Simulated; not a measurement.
# Te4Ti2V, PBE +U with spin-orbit coupling: a self-consistent calculation at fixed positions

Program: an electronic-structure code (development build), plane waves with its own PAW datasets. The cell is a known structure type with other elements put in, at an estimated volume. It was generated, and needn't be a real material.

## Input

Lengths are in Å, energies in eV and positions fractional. Keys for the starting density, mixing and convergence are left out.

```yaml
crystal:
  lattice:
    - [0.0, 5.99860315, 0.0]
    - [5.99860315, 0.0, 0.0]
    - [2.99930107, 2.99930107, -5.57378507]
  atoms:
    - { symbol: Te, position: [0.405, 0.405, 0.73] }
    - { symbol: Te, position: [0.595, 0.135, 0.27] }
    - { symbol: Te, position: [0.865, 0.865, 0.73] }
    - { symbol: Te, position: [0.135, 0.595, 0.27] }
    - { symbol: Ti, position: [0.75, 0.25, 0.5], spin: 1, spin_axis: [0.42822, 0.42822, -0.79578] }
    - { symbol: Ti, position: [0.5, 0.5, 0.0], spin: 1, spin_axis: [0.42822, 0.42822, -0.79578] }
    - { symbol: V, position: [0.0, 0.0, 0.0], spin: 2, spin_axis: [0.42822, 0.42822, -0.79578] }
kpoints:
  mp_grid: { grid: [4, 4, 3], shift: [0.0, 0.0, 0.0] }
magnetization:
  noncollinear: true
  spin_orbit: true
scf:
  occupations: { method: fermi_dirac }
hamiltonian:
  pseudopotentials: { kind: paw_fr }
  xc: pbe
  hubbard:
    projectors: all-electron-ortho-atomic
    sites:
      - { species: Ti, l: d, u_eff: 1.26 }
      - { species: V, l: d, u_eff: 2.66 }
basis:
  ecutwfc: 420
```

## Result

- Free energy: -35838.6031 eV per cell, -5119.8004 eV per atom (its zero depends on the PAW datasets)
- Energy extrapolated to zero smearing: -35838.5385 eV per cell
- Valence electrons: 101
- k-points at the start of the run: 48
- Spin: spinor wavefunctions
- Total spin moment of the cell: about (0.3, -3.8, -3.2) μB

Electrons near each atom are the smooth valence density's integral over a sphere (radii in Å: Te 1.40, Ti 1.40, V 1.40). The spheres may overlap, only waves up to 11 Å⁻¹ are summed, and the values aren't ionic charges. The spin moments are the program's own, under a smooth weight round each atom that overlaps its neighbours', so an atom can show some of a neighbour's spin and they needn't add up to the total.

| Atom | Electrons | Spin moment (x, y, z), μB |
|---|---|---|
| Te 1 | 14.39 | 0.00, 0.03, 0.02 |
| Te 2 | 14.38 | 0.00, 0.03, 0.02 |
| Te 3 | 14.39 | 0.00, 0.02, 0.02 |
| Te 4 | 14.39 | 0.00, 0.02, 0.01 |
| Ti 5 | 11.24 | 0.04, -0.57, -0.48 |
| Ti 6 | 11.30 | 0.05, -0.50, -0.41 |
| V 7 | 11.89 | 0.12, -2.00, -1.67 |

Eigenvalues of the Hubbard occupation matrices (spin and orbital together):

- Ti 5 3d: 0.10 0.14 0.21 0.23 0.25 0.28 0.34 0.38 0.41 0.61
- Ti 6 3d: 0.13 0.14 0.23 0.23 0.24 0.27 0.36 0.40 0.45 0.52
- V 7 3d: 0.02 0.03 0.06 0.06 0.07 0.20 0.70 0.78 0.96 0.96

Long-wave Fourier components of the smooth valence density, as its integral over the cell times exp(-iG·r), in electrons:

| h k l | d, Å | Re | Im |
|---|---|---|---|
| 0 0 1 | 5.574 | 4.40 | -0.02 |
| 0 1 0 | 5.282 | -3.31 | -9.87 |
| 1 0 0 | 5.282 | -3.33 | 9.89 |
| 0 1 1 | 5.282 | -3.33 | 9.91 |
| 1 0 1 | 5.282 | -3.32 | -9.93 |
| 1 -1 0 | 4.242 | 10.9 | -0.03 |
| 1 1 1 | 4.242 | 10.8 | 0.01 |
| 1 1 0 | 3.375 | 24.8 | 40.6 |
| 1 -1 1 | 3.375 | 24.8 | 40.5 |
| 1 -1 -1 | 3.375 | 24.7 | -40.6 |
| 1 1 2 | 3.375 | 24.8 | -40.6 |
| 0 1 -1 | 3.159 | 5.23 | 7.61 |
| 1 0 -1 | 3.159 | 5.16 | -7.58 |
| 0 1 2 | 3.159 | 5.15 | -7.61 |

This state isn't known to be the ground state.
